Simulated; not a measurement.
# PbLi, a composed functional: a self-consistent calculation at fixed positions

Program: an electronic-structure code (development build), plane waves with its own PAW datasets. The cell matches entry 1523130 of the Crystallography Open Database, at 1.026 times its volume per atom.

## Input

Lengths are in Å, energies in eV and positions fractional. Keys for the starting density, mixing and convergence are left out.

```yaml
crystal:
  lattice:
    - [2.5149581, 1.45200881, 2.08042054]
    - [-2.5149581, 1.45200881, 2.08042054]
    - [0.0, -2.90402771, 2.08042054]
  atoms:
    - { symbol: Pb, position: [0.0, 0.0, 0.0] }
    - { symbol: Li, position: [0.5, 0.5, 0.5] }
kpoints:
  mp_grid: { grid: [5, 5, 5], shift: [0.0, 0.0, 0.0] }
magnetization:
  spin_polarized: false
scf:
  occupations: { method: cold, width: 0.0482 }
  lower_state_search: "off"
hamiltonian:
  pseudopotentials: { kind: paw }
  xc: { exchange: { b88: 0.62, rpw86: 0.38 }, correlation: lda }
basis:
  ecutwfc: 420
```

## Result

- Free energy: -12270.9013 eV per cell, -6135.4506 eV per atom (its zero depends on the PAW datasets)
- Energy extrapolated to zero smearing: -12270.9010 eV per cell
- Valence electrons: 17
- k-points at the start of the run: 19
- Spin: not polarised

Electrons near each atom are the smooth valence density's integral over a sphere (radii in Å: Pb 1.40, Li 1.40). The spheres may overlap, only waves up to 11 Å⁻¹ are summed, and the values aren't ionic charges.

| Atom | Electrons |
|---|---|
| Pb 1 | 12.09 |
| Li 2 | 2.55 |

Long-wave Fourier components of the smooth valence density, as its integral over the cell times exp(-iG·r), in electrons:

| h k l | d, Å | Re | Im |
|---|---|---|---|
| 0 1 0 | 3.572 | 6.84 | 0.00 |
| 0 0 1 | 3.572 | 6.84 | 0.00 |
| 1 0 0 | 3.572 | 6.84 | 0.00 |
| 0 1 1 | 2.537 | 7.78 | 0.00 |
| 1 1 0 | 2.537 | 7.78 | 0.00 |
| 1 0 1 | 2.537 | 7.78 | 0.00 |
| 0 1 -1 | 2.515 | 7.69 | 0.00 |
| 1 0 -1 | 2.515 | 7.69 | 0.00 |
| 1 -1 0 | 2.515 | 7.69 | 0.00 |
| 1 1 1 | 2.080 | 3.00 | 0.00 |
| 1 1 -1 | 2.056 | 2.91 | 0.00 |
| 1 -1 1 | 2.056 | 2.91 | 0.00 |
| 1 -1 -1 | 2.056 | 2.91 | 0.00 |
| 0 2 0 | 1.786 | 4.81 | 0.00 |

This state isn't known to be the ground state.
